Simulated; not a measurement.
# Pb2S4N4C4Se, a composed functional: a self-consistent calculation at fixed positions

Program: an electronic-structure code (development build), plane waves with its own PAW datasets. The cell is a crystal's, with a point defect. It was generated, and needn't be a real material.

## Input

Lengths are in Å, energies in eV and positions fractional. Keys for the starting density, mixing and convergence are left out.

```yaml
crystal:
  lattice:
    - [4.972944, 3.403693, 0.019333]
    - [4.881407, -3.268954, 0.061551]
    - [0.331693, 0.05837, -8.33297]
  atoms:
    - { symbol: Pb, position: [0.886633, 0.099104, 0.751845] }
    - { symbol: Pb, position: [0.111041, 0.895114, 0.239686] }
    - { symbol: S, position: [0.76547, 0.649936, 0.678141] }
    - { symbol: S, position: [0.35411, 0.220792, 0.83028] }
    - { symbol: S, position: [0.226759, 0.336822, 0.328196] }
    - { symbol: S, position: [0.656441, 0.782391, 0.164419] }
    - { symbol: "N", position: [0.281202, 0.836543, 0.555739] }
    - { symbol: "N", position: [0.16969, 0.702298, 0.956455] }
    - { symbol: "N", position: [0.716733, 0.168337, 0.41861] }
    - { symbol: "N", position: [0.821367, 0.294335, 0.049137] }
    - { symbol: C, position: [0.47347, 0.79525, 0.609645] }
    - { symbol: C, position: [0.242561, 0.511911, 0.902849] }
    - { symbol: C, position: [0.520092, 0.228057, 0.399428] }
    - { symbol: C, position: [0.748081, 0.479005, 0.113641] }
    - { symbol: Se, position: [0.326106, 0.44469, 0.570967] }
kpoints:
  mp_grid: { grid: [3, 4, 2], shift: [0.0, 0.5, 0.5] }
magnetization:
  spin_polarized: false
scf:
  occupations: { method: fermi_dirac, width: 0.0382 }
  lower_state_search: "off"
hamiltonian:
  pseudopotentials: { kind: paw }
  xc: { exchange: { rpw86: 0.71, pbe: 0.29 }, correlation: lda }
basis:
  ecutwfc: 420
```

## Result

- Free energy: -35975.6106 eV per cell, -2398.3740 eV per atom (its zero depends on the PAW datasets)
- Energy extrapolated to zero smearing: -35975.6076 eV per cell
- Valence electrons: 104
- k-points at the start of the run: 12
- Spin: not polarised

Electrons near each atom are the smooth valence density's integral over a sphere (radii in Å: Pb 1.40, S 1.32, N 1.02, C 1.06, Se 1.40). The spheres may overlap, only waves up to 11 Å⁻¹ are summed, and the values aren't ionic charges.

| Atom | Electrons |
|---|---|
| Pb 1 | 11.75 |
| Pb 2 | 11.77 |
| S 3 | 5.47 |
| S 4 | 5.61 |
| S 5 | 5.59 |
| S 6 | 5.53 |
| N 7 | 5.33 |
| N 8 | 5.43 |
| N 9 | 5.50 |
| N 10 | 5.40 |
| C 11 | 4.68 |
| C 12 | 4.96 |
| C 13 | 5.13 |
| C 14 | 4.86 |
| Se 15 | 15.37 |

Long-wave Fourier components of the smooth valence density, as its integral over the cell times exp(-iG·r), in electrons:

| h k l | d, Å | Re | Im |
|---|---|---|---|
| 0 0 1 | 8.335 | -11.7 | 5.67 |
| 1 0 0 | 5.593 | 2.10 | -12.0 |
| 0 1 0 | 5.455 | -1.89 | -5.00 |
| 1 1 0 | 4.923 | 19.8 | 14.0 |
| 1 0 1 | 4.707 | 13.6 | 7.87 |
| 1 0 -1 | 4.584 | 13.0 | 13.8 |
| 0 1 1 | 4.578 | 8.41 | -0.53 |
| 0 1 -1 | 4.550 | -2.79 | 9.95 |
| 1 1 1 | 4.298 | -6.10 | -11.0 |
| 1 1 -1 | 4.182 | 5.40 | -10.4 |
| 0 0 2 | 4.167 | -4.35 | -10.6 |
| 1 0 2 | 3.389 | -11.2 | -4.65 |
| 1 -1 0 | 3.335 | 4.65 | 7.18 |
| 0 1 2 | 3.322 | -6.75 | 5.88 |

This state isn't known to be the ground state.
